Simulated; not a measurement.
# Al4C3, PBE: a self-consistent calculation at fixed positions

Program: an electronic-structure code (development build), plane waves with its own PAW datasets. The cell is strained, with displaced atoms. It was generated, and needn't be a real material.

## Input

Lengths are in Å, energies in eV and positions fractional. Keys for the starting density, mixing and convergence are left out.

```yaml
crystal:
  lattice:
    - [3.24996, -0.071073, 0.09109]
    - [-1.686531, 3.078287, -0.007257]
    - [-1.417659, 1.16037, 8.129861]
  atoms:
    - { symbol: Al, position: [0.116106, 0.882762, 0.404764] }
    - { symbol: Al, position: [0.813272, 0.13236, 0.601296] }
    - { symbol: C, position: [0.220764, 0.764123, 0.648981] }
    - { symbol: C, position: [0.792896, 0.173565, 0.372073] }
    - { symbol: Al, position: [0.235296, 0.750401, 0.835963] }
    - { symbol: Al, position: [0.669053, 0.257206, 0.148821] }
    - { symbol: C, position: [0.973665, 0.965797, 0.992136] }
kpoints:
  mp_grid: { grid: [6, 6, 3], shift: [0.0, 0.5, 0.5] }
magnetization:
  spin_polarized: false
scf:
  occupations: { method: fermi_dirac }
  lower_state_search: "off"
hamiltonian:
  pseudopotentials: { kind: paw }
  xc: pbe
basis:
  ecutwfc: 420
```

## Result

- Free energy: -2898.3688 eV per cell, -414.0527 eV per atom (its zero depends on the PAW datasets)
- Energy extrapolated to zero smearing: -2898.3621 eV per cell
- Valence electrons: 24
- k-points at the start of the run: 54
- Spin: not polarised

Electrons near each atom are the smooth valence density's integral over a sphere (radii in Å: Al 1.40, C 1.06). The spheres may overlap, only waves up to 11 Å⁻¹ are summed, and the values aren't ionic charges.

| Atom | Electrons |
|---|---|
| Al 1 | 3.44 |
| Al 2 | 3.55 |
| C 3 | 4.46 |
| C 4 | 4.33 |
| Al 5 | 3.29 |
| Al 6 | 2.46 |
| C 7 | 3.63 |

Long-wave Fourier components of the smooth valence density, as its integral over the cell times exp(-iG·r), in electrons:

| h k l | d, Å | Re | Im |
|---|---|---|---|
| 0 0 1 | 8.151 | -2.33 | 0.73 |
| 0 0 2 | 4.075 | 2.04 | 0.33 |
| 0 1 0 | 3.006 | 4.66 | 0.88 |
| 0 1 1 | 2.970 | -3.45 | 0.01 |
| 1 -1 -1 | 2.882 | 3.58 | -0.30 |
| 1 -1 0 | 2.860 | -2.81 | 0.64 |
| 1 0 0 | 2.813 | 3.59 | 0.29 |
| 0 0 3 | 2.717 | 5.83 | -0.63 |
| 1 0 -1 | 2.704 | -2.55 | 0.05 |
| 0 1 -1 | 2.692 | 4.46 | 0.96 |
| 1 0 1 | 2.617 | 4.55 | 0.16 |
| 0 1 2 | 2.615 | 5.43 | 0.85 |
| 1 -1 -2 | 2.593 | 4.56 | -0.76 |
| 1 -1 1 | 2.546 | 5.46 | -1.47 |

This state isn't known to be the ground state.
